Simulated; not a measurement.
# Ca2Si4, a composed functional: a self-consistent calculation at fixed positions

Program: an electronic-structure code (development build), plane waves with its own PAW datasets. The cell is a known structure type with other elements put in, at an estimated volume. It was generated, and needn't be a real material.

## Input

Lengths are in Å, energies in eV and positions fractional. Keys for the starting density, mixing and convergence are left out.

```yaml
crystal:
  lattice:
    - [0.0, 4.251559, 0.0]
    - [4.251559, 0.0, 0.0]
    - [2.125779, 2.125779, -6.64372]
  atoms:
    - { symbol: Ca, position: [0.875, 0.125, 0.75] }
    - { symbol: Ca, position: [0.125, 0.875, 0.25] }
    - { symbol: Si, position: [0.54103, 0.29103, 0.41794] }
    - { symbol: Si, position: [0.29103, 0.54103, 0.91794] }
    - { symbol: Si, position: [0.45897, 0.70897, 0.58206] }
    - { symbol: Si, position: [0.70897, 0.45897, 0.08206] }
kpoints:
  mp_grid: { grid: [3, 3, 2], shift: [0, 0, 0] }
magnetization:
  spin_polarized: false
scf:
  occupations: { method: methfessel_paxton, width: 0.0198 }
hamiltonian:
  pseudopotentials: { kind: paw }
  xc:
    exchange: hjs_pbesol
    correlation: pbesol
    exx: { coeff: 0.152, omega: 0.263 }
basis:
  ecutwfc: 420
```

## Result

The hybrid ran on the mesh above. Its free energy and density were then corrected to a 5×5×3 mesh, by adding the change that a PBEsol run showed between the two meshes.

- Free energy: -6096.3125 eV per cell, -1016.0521 eV per atom (its zero depends on the PAW datasets)
- Valence electrons: 36
- k-points at the start of the run: 8
- Spin: not polarised

Electrons near each atom are the smooth valence density's integral over a sphere (radii in Å: Ca 1.40, Si 1.40). The spheres may overlap, only waves up to 11 Å⁻¹ are summed, and the values aren't ionic charges.

| Atom | Electrons |
|---|---|
| Ca 1 | 8.50 |
| Ca 2 | 8.50 |
| Si 3 | 3.57 |
| Si 4 | 3.57 |
| Si 5 | 3.57 |
| Si 6 | 3.57 |

Long-wave Fourier components of the smooth valence density, as its integral over the cell times exp(-iG·r), in electrons:

| h k l | d, Å | Re | Im |
|---|---|---|---|
| 0 1 0 | 4.049 | 4.94 | 0.00 |
| 1 0 0 | 4.049 | 4.94 | 0.00 |
| 0 1 1 | 4.049 | 4.93 | 0.00 |
| 1 0 1 | 4.049 | -4.93 | 0.00 |
| 0 0 2 | 3.322 | -9.19 | 0.00 |
| 0 1 -1 | 3.067 | -8.03 | 0.00 |
| 1 0 -1 | 3.067 | 8.03 | 0.00 |
| 0 1 2 | 3.067 | -7.99 | 0.00 |
| 1 0 2 | 3.067 | -7.99 | 0.00 |
| 1 1 0 | 2.739 | 11.8 | 0.00 |
| 1 1 2 | 2.739 | -11.8 | 0.00 |
| 1 -1 1 | 2.739 | -11.8 | 0.00 |
| 1 -1 -1 | 2.739 | 11.8 | 0.00 |
| 0 1 -2 | 2.253 | -6.55 | 0.00 |

This state isn't known to be the ground state.
